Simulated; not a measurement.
# Sn2Ca6H4, a composed functional: a self-consistent calculation at fixed positions

Program: an electronic-structure code (development build), plane waves with its own PAW datasets. The cell is a slab in vacuum. It was generated, and needn't be a real material.

## Input

Lengths are in Å, energies in eV and positions fractional. Keys for the starting density, mixing and convergence are left out.

```yaml
crystal:
  lattice:
    - [8.781247, 0.0, 0.0]
    - [-1.261033, -7.173745, 0.0]
    - [0.0, 0.0, 20.42239029]
  atoms:
    - { symbol: Sn, position: [0.357541, 0.698664, 0.43337812] }
    - { symbol: Sn, position: [0.822825, 0.336738, 0.46102861] }
    - { symbol: Ca, position: [0.094925, 0.132822, 0.50935235] }
    - { symbol: Ca, position: [0.43601, 0.973821, 0.57716031] }
    - { symbol: Ca, position: [0.072122, 0.654208, 0.53261846] }
    - { symbol: Ca, position: [0.519773, 0.485944, 0.56433361] }
    - { symbol: Ca, position: [0.773962, 0.8493, 0.48231274] }
    - { symbol: Ca, position: [0.445602, 0.195692, 0.41620985] }
    - { symbol: H, position: [0.375905, 0.199833, 0.5265718] }
    - { symbol: H, position: [0.01564, 0.876284, 0.46804444] }
    - { symbol: H, position: [0.183698, 0.914511, 0.58379015] }
    - { symbol: H, position: [0.184094, 0.161626, 0.41638271] }
kpoints:
  mp_grid: { grid: [2, 3, 1], shift: [0.0, 0.0, 0.0] }
magnetization:
  spin_polarized: false
scf:
  occupations: { method: fermi_dirac, width: 0.1277 }
  lower_state_search: "off"
hamiltonian:
  pseudopotentials: { kind: paw }
  xc: { exchange: { slater: 0.74, rpw86: 0.26 }, correlation: pbesol }
efield:
  axis: 3
  dipole_correction: true
basis:
  ecutwfc: 420
```

## Result

- Free energy: -22514.9198 eV per cell, -1876.2433 eV per atom (its zero depends on the PAW datasets)
- Energy extrapolated to zero smearing: -22514.7030 eV per cell
- Valence electrons: 92
- k-points at the start of the run: 4
- Spin: not polarised

Electrons near each atom are the smooth valence density's integral over a sphere (radii in Å: Sn 1.40, Ca 1.40, H 0.66). The spheres may overlap, only waves up to 11 Å⁻¹ are summed, and the values aren't ionic charges.

| Atom | Electrons |
|---|---|
| Sn 1 | 12.11 |
| Sn 2 | 12.16 |
| Ca 3 | 8.53 |
| Ca 4 | 8.43 |
| Ca 5 | 8.44 |
| Ca 6 | 8.33 |
| Ca 7 | 8.38 |
| Ca 8 | 8.34 |
| H 9 | 0.64 |
| H 10 | 0.66 |
| H 11 | 0.62 |
| H 12 | 0.61 |

Long-wave Fourier components of the smooth valence density, as its integral over the cell times exp(-iG·r), in electrons:

| h k l | d, Å | Re | Im |
|---|---|---|---|
| 0 0 1 | 20.422 | -85.1 | -4.11 |
| 0 0 2 | 10.211 | 66.8 | 7.28 |
| 1 0 0 | 8.649 | -9.84 | -6.65 |
| 1 0 1 | 7.964 | 7.29 | 5.43 |
| 1 0 -1 | 7.964 | 6.39 | 4.71 |
| 0 1 0 | 7.174 | 0.65 | 0.87 |
| 0 0 3 | 6.808 | -42.7 | -8.80 |
| 0 1 1 | 6.768 | -3.19 | 0.32 |
| 0 1 -1 | 6.768 | 2.41 | -2.22 |
| 1 0 2 | 6.600 | -0.38 | -1.42 |
| 1 0 -2 | 6.600 | 2.53 | -0.41 |
| 1 -1 0 | 6.061 | -8.45 | -3.75 |
| 0 1 2 | 5.870 | 4.55 | -0.99 |
| 0 1 -2 | 5.870 | -4.95 | 3.21 |

This state isn't known to be the ground state.
